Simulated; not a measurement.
# Ge4LiFe6, r2SCAN: a self-consistent calculation at fixed positions

Program: an electronic-structure code (development build), plane waves with its own PAW datasets. The cell is a slab in vacuum. It was generated, and needn't be a real material.

## Input

Lengths are in Å, energies in eV and positions fractional. Keys for the starting density, mixing and convergence are left out.

```yaml
crystal:
  lattice:
    - [4.948838, 0.0, 0.0]
    - [-2.461655, -4.27955, 0.0]
    - [0.0, 0.0, 13.634624]
  atoms:
    - { symbol: Ge, position: [0.96202, 0.02974, 0.39583] }
    - { symbol: Ge, position: [0.602699, 0.399394, 0.401064] }
    - { symbol: Li, position: [0.259448, 0.739026, 0.397532] }
    - { symbol: Fe, position: [0.440107, 0.56536, 0.077321] }
    - { symbol: Fe, position: [0.994152, 0.586998, 0.083446] }
    - { symbol: Fe, position: [0.443659, 0.068404, 0.075236] }
    - { symbol: Fe, position: [0.83403, 0.246663, 0.261178] }
    - { symbol: Fe, position: [0.790801, 0.708046, 0.252352] }
    - { symbol: Fe, position: [0.287283, 0.22966, 0.250092] }
    - { symbol: Ge, position: [0.96615, 0.059805, 0.114746] }
    - { symbol: Ge, position: [0.291298, 0.72809, 0.219418] }
kpoints:
  mp_grid: { grid: [4, 4, 1], shift: [0.0, 0.0, 0.0] }
magnetization:
  spin_polarized: false
scf:
  occupations: { method: gaussian, width: 0.0961 }
  lower_state_search: "off"
hamiltonian:
  pseudopotentials: { kind: paw }
  xc: r2scan
basis:
  ecutwfc: 500
```

## Result

- Free energy: -44322.6522 eV per cell, -4029.3320 eV per atom (its zero depends on the PAW datasets)
- Energy extrapolated to zero smearing: -44322.6019 eV per cell
- Valence electrons: 155
- k-points at the start of the run: 10
- Spin: not polarised

Electrons near each atom are the smooth valence density's integral over a sphere (radii in Å: Ge 1.40, Li 1.40, Fe 1.40). The spheres may overlap, only waves up to 11 Å⁻¹ are summed, and the values aren't ionic charges.

| Atom | Electrons |
|---|---|
| Ge 1 | 13.11 |
| Ge 2 | 13.00 |
| Li 3 | 2.74 |
| Fe 4 | 15.91 |
| Fe 5 | 16.05 |
| Fe 6 | 15.84 |
| Fe 7 | 16.22 |
| Fe 8 | 16.27 |
| Fe 9 | 16.33 |
| Ge 10 | 13.53 |
| Ge 11 | 13.65 |

Long-wave Fourier components of the smooth valence density, as its integral over the cell times exp(-iG·r), in electrons:

| h k l | d, Å | Re | Im |
|---|---|---|---|
| 0 0 1 | 13.635 | 28.7 | -110 |
| 0 0 2 | 6.817 | -22.2 | -25.2 |
| 0 0 3 | 4.545 | 2.83 | -23.8 |
| 1 0 0 | 4.290 | 5.63 | 1.27 |
| 0 1 0 | 4.280 | -2.11 | -6.69 |
| 1 -1 0 | 4.279 | 12.1 | -7.02 |
| 1 0 1 | 4.092 | -2.17 | -23.1 |
| 1 0 -1 | 4.092 | -6.92 | -7.25 |
| 0 1 1 | 4.083 | -9.31 | 11.5 |
| 0 1 -1 | 4.083 | 2.28 | 10.3 |
| 1 -1 1 | 4.082 | -15.9 | -6.30 |
| 1 -1 -1 | 4.082 | -10.3 | 13.7 |
| 1 0 2 | 3.631 | -27.1 | -1.67 |
| 1 0 -2 | 3.631 | 7.16 | -5.50 |

This state isn't known to be the ground state.
